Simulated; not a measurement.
# TmIn3, PBE: a self-consistent calculation at fixed positions

Program: an electronic-structure code (development build), plane waves with its own PAW datasets. The cell is a known structure type with other elements put in, then strained and with its atoms displaced. It was generated, and needn't be a real material.

## Input

Lengths are in Å, energies in eV and positions fractional. Keys for the starting density, mixing and convergence are left out.

```yaml
crystal:
  lattice:
    - [4.486874, 0.172365, 0.079589]
    - [0.172365, 4.519167, -0.122419]
    - [0.079589, -0.122419, 4.390814]
  atoms:
    - { symbol: Tm, position: [0.008721, 0.997273, 0.956677] }
    - { symbol: In, position: [0.002108, 0.495172, 0.529008] }
    - { symbol: In, position: [0.467657, 0.018588, 0.523274] }
    - { symbol: In, position: [0.495478, 0.511082, 0.989411] }
kpoints:
  mp_grid: { grid: [4, 4, 4], shift: [0.0, 0.5, 0.0] }
magnetization:
  spin_polarized: false
scf:
  occupations: { method: fermi_dirac }
  lower_state_search: "off"
hamiltonian:
  pseudopotentials: { kind: paw }
  xc: pbe
basis:
  ecutwfc: 420
```

## Result

- Free energy: -29705.5280 eV per cell, -7426.3820 eV per atom (its zero depends on the PAW datasets)
- Energy extrapolated to zero smearing: -29705.3501 eV per cell
- Valence electrons: 62
- k-points at the start of the run: 32
- Spin: not polarised

Electrons near each atom are the smooth valence density's integral over a sphere (radii in Å: Tm 1.40, In 1.40). The spheres may overlap, only waves up to 11 Å⁻¹ are summed, and the values aren't ionic charges.

| Atom | Electrons |
|---|---|
| Tm 1 | 21.06 |
| In 2 | 11.60 |
| In 3 | 11.62 |
| In 4 | 11.58 |

Long-wave Fourier components of the smooth valence density, as its integral over the cell times exp(-iG·r), in electrons:

| h k l | d, Å | Re | Im |
|---|---|---|---|
| 0 1 0 | 4.504 | 9.01 | -0.43 |
| 1 0 0 | 4.474 | 9.23 | -3.46 |
| 0 0 1 | 4.383 | 8.55 | 8.94 |
| 1 1 0 | 3.306 | 8.44 | -1.83 |
| 0 1 -1 | 3.235 | 7.71 | -1.62 |
| 1 0 1 | 3.194 | 8.12 | 4.79 |
| 1 0 -1 | 3.072 | 6.99 | -3.53 |
| 1 -1 0 | 3.057 | 8.50 | -2.50 |
| 0 1 1 | 3.055 | 7.69 | 5.44 |
| 1 1 -1 | 2.656 | 33.7 | -2.29 |
| 1 1 1 | 2.623 | 33.8 | 2.04 |
| 1 -1 1 | 2.588 | 33.2 | 3.58 |
| 1 -1 -1 | 2.434 | 30.4 | -0.83 |
| 0 2 0 | 2.252 | 29.3 | -1.29 |

This state isn't known to be the ground state.
